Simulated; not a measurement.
# CoO, r2SCAN: a self-consistent calculation at fixed positions

Program: an electronic-structure code (development build), plane waves with its own PAW datasets. The cell is a known structure type with other elements put in, at an estimated volume. It was generated, and needn't be a real material.

## Input

Lengths are in Å, energies in eV and positions fractional. Keys for the starting density, mixing and convergence are left out.

```yaml
crystal:
  lattice:
    - [0.0, 2.29729129, 2.29729129]
    - [2.29729129, 0.0, 2.29729129]
    - [2.29729129, 2.29729129, 0.0]
  atoms:
    - { symbol: Co, position: [0.0, 0.0, 0.0], spin: 3.0 }
    - { symbol: O, position: [0.25, 0.25, 0.25] }
kpoints:
  mp_grid: { grid: [7, 7, 7], shift: [0.0, 0.0, 0.0] }
magnetization:
  spin_polarized: true
scf:
  occupations: { method: fermi_dirac, width: 0.0752 }
hamiltonian:
  pseudopotentials: { kind: paw }
  xc: r2scan
basis:
  ecutwfc: 500
```

## Result

- Free energy: -5699.6248 eV per cell, -2849.8124 eV per atom (its zero depends on the PAW datasets)
- Energy extrapolated to zero smearing: -5699.6237 eV per cell
- Valence electrons: 23
- k-points at the start of the run: 20
- Spin: collinear
- Total spin moment of the cell: about 3.0 μB

Electrons near each atom are the smooth valence density's integral over a sphere (radii in Å: Co 1.39, O 0.95). The spheres may overlap, only waves up to 11 Å⁻¹ are summed, and the values aren't ionic charges. The spin moments are the program's own, from other spheres that don't overlap.

| Atom | Electrons | Spin moment, μB |
|---|---|---|
| Co 1 | 16.63 | 2.46 |
| O 2 | 5.75 | 0.27 |

Long-wave Fourier components of the smooth valence density, as its integral over the cell times exp(-iG·r), in electrons:

| h k l | d, Å | Re | Im |
|---|---|---|---|
| 0 0 1 | 2.653 | 11.7 | -4.17 |
| 0 1 0 | 2.653 | 11.7 | -4.17 |
| 1 0 0 | 2.653 | 11.7 | -4.17 |
| 1 1 1 | 2.653 | 11.7 | 4.17 |
| 0 1 1 | 2.297 | 7.15 | 0.00 |
| 1 0 1 | 2.297 | 7.15 | 0.00 |
| 1 1 0 | 2.297 | 7.15 | 0.00 |
| 1 2 1 | 1.624 | 9.96 | 0.00 |
| 2 1 1 | 1.624 | 9.96 | 0.00 |
| 0 1 -1 | 1.624 | 9.96 | 0.00 |
| 1 0 -1 | 1.624 | 9.96 | 0.00 |
| 1 1 2 | 1.624 | 9.96 | 0.00 |
| 1 -1 0 | 1.624 | 9.96 | 0.00 |
| 0 1 2 | 1.385 | 6.45 | 1.44 |

This state isn't known to be the ground state.
